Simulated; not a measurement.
# Al2O2Br2, B3LYP: a self-consistent calculation at fixed positions

Program: an electronic-structure code (development build), plane waves with its own PAW datasets. The cell is a known structure type with other elements put in, then strained and with its atoms displaced. It was generated, and needn't be a real material.

## Input

Lengths are in Å, energies in eV and positions fractional. Keys for the starting density, mixing and convergence are left out.

```yaml
crystal:
  lattice:
    - [3.591631, 0.023877, 0.055021]
    - [0.023877, 3.604084, -0.039514]
    - [0.113833, -0.081751, 7.448338]
  atoms:
    - { symbol: Al, position: [0.04182, 0.48655, 0.15825] }
    - { symbol: Al, position: [0.506943, 0.959773, 0.859122] }
    - { symbol: O, position: [0.973366, 0.950943, 0.968689] }
    - { symbol: O, position: [0.492026, 0.517571, 0.008347] }
    - { symbol: Br, position: [0.996304, 0.54314, 0.64677] }
    - { symbol: Br, position: [0.52014, 0.018676, 0.336461] }
kpoints:
  mp_grid: { grid: [3, 3, 2], shift: [0, 0, 0] }
magnetization:
  spin_polarized: false
scf:
  occupations: { method: fermi_dirac }
hamiltonian:
  pseudopotentials: { kind: paw }
  xc: b3lyp
basis:
  ecutwfc: 420
```

## Result

The hybrid ran on the mesh above. Its free energy and density were then corrected to a 5×5×3 mesh, by adding the change that a BLYP run showed between the two meshes.

- Free energy: -7812.3950 eV per cell, -1302.0658 eV per atom (its zero depends on the PAW datasets)
- Valence electrons: 32
- k-points at the start of the run: 10
- Spin: not polarised

Electrons near each atom are the smooth valence density's integral over a sphere (radii in Å: Al 1.40, O 0.95, Br 1.40). The spheres may overlap, only waves up to 11 Å⁻¹ are summed, and the values aren't ionic charges.

| Atom | Electrons |
|---|---|
| Al 1 | 1.86 |
| Al 2 | 2.33 |
| O 3 | 5.75 |
| O 4 | 5.75 |
| Br 5 | 6.14 |
| Br 6 | 6.13 |

Long-wave Fourier components of the smooth valence density, as its integral over the cell times exp(-iG·r), in electrons:

| h k l | d, Å | Re | Im |
|---|---|---|---|
| 0 0 1 | 7.444 | 7.27 | 0.40 |
| 0 0 2 | 3.722 | 6.64 | 1.12 |
| 0 1 0 | 3.603 | -0.13 | 2.81 |
| 1 0 0 | 3.590 | -0.01 | 1.00 |
| 1 0 1 | 3.273 | -0.54 | 6.24 |
| 0 1 -1 | 3.272 | 1.53 | 5.23 |
| 0 1 1 | 3.215 | -1.47 | -1.80 |
| 1 0 -1 | 3.195 | -0.50 | -5.69 |
| 1 0 2 | 2.625 | -0.49 | -1.99 |
| 0 1 -2 | 2.618 | -1.14 | -4.61 |
| 1 1 0 | 2.561 | 3.63 | 2.58 |
| 0 1 2 | 2.561 | -0.54 | 7.36 |
| 1 0 -2 | 2.545 | 0.54 | 2.21 |
| 1 -1 0 | 2.526 | 4.05 | -0.30 |

This state isn't known to be the ground state.
